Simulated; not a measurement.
# Pr2Co2TaC, PBE: a self-consistent calculation at fixed positions

Program: an electronic-structure code (development build), plane waves with its own PAW datasets. The cell is a slab in vacuum. It was generated, and needn't be a real material.

## Input

Lengths are in Å, energies in eV and positions fractional. Keys for the starting density, mixing and convergence are left out.

```yaml
crystal:
  lattice:
    - [4.2104, 0.0, 0.0]
    - [1.89642, -10.560576, 0.0]
    - [0.0, 0.0, 12.331009]
  atoms:
    - { symbol: Pr, position: [0.837361, 0.453323, 0.110976] }
    - { symbol: Pr, position: [0.502, 0.148141, 0.151759] }
    - { symbol: Co, position: [0.233594, 0.674788, 0.184534] }
    - { symbol: Co, position: [0.073054, 0.91538, 0.091466] }
    - { symbol: Ta, position: [0.647968, 0.80415, 0.122833] }
    - { symbol: C, position: [0.039943, 0.069302, 0.030712] }
kpoints:
  mp_grid: { grid: [4, 2, 1], shift: [0.5, 0.5, 0.0] }
magnetization:
  spin_polarized: false
scf:
  occupations: { method: fermi_dirac }
  lower_state_search: "off"
hamiltonian:
  pseudopotentials: { kind: paw }
  xc: pbe
basis:
  ecutwfc: 420
```

## Result

- Free energy: -34293.2367 eV per cell, -5715.5394 eV per atom (its zero depends on the PAW datasets)
- Energy extrapolated to zero smearing: -34292.5811 eV per cell
- Valence electrons: 77
- k-points at the start of the run: 4
- Spin: not polarised

Electrons near each atom are the smooth valence density's integral over a sphere (radii in Å: Pr 1.40, Co 1.39, Ta 1.40, C 1.06). The spheres may overlap, only waves up to 11 Å⁻¹ are summed, and the values aren't ionic charges.

| Atom | Electrons |
|---|---|
| Pr 1 | 10.33 |
| Pr 2 | 10.34 |
| Co 3 | 16.30 |
| Co 4 | 17.04 |
| Ta 5 | 11.01 |
| C 6 | 3.47 |

Long-wave Fourier components of the smooth valence density, as its integral over the cell times exp(-iG·r), in electrons:

| h k l | d, Å | Re | Im |
|---|---|---|---|
| 0 0 1 | 12.331 | 49.8 | -51.4 |
| 0 1 0 | 10.561 | 10.2 | 20.1 |
| 0 1 1 | 8.021 | 26.5 | 8.62 |
| 0 1 -1 | 8.021 | -4.97 | 13.8 |
| 0 0 2 | 6.165 | -2.24 | -58.0 |
| 0 1 2 | 5.324 | 25.8 | -12.9 |
| 0 1 -2 | 5.324 | -6.31 | 2.52 |
| 0 2 0 | 5.280 | -2.04 | 0.82 |
| 0 2 1 | 4.854 | -0.44 | 12.8 |
| 0 2 -1 | 4.854 | 7.46 | 0.40 |
| 1 0 0 | 4.144 | 8.44 | -7.80 |
| 1 1 0 | 4.113 | 14.0 | 3.21 |
| 0 0 3 | 4.110 | -31.2 | -27.0 |
| 0 2 2 | 4.011 | 16.4 | 15.3 |

This state isn't known to be the ground state.
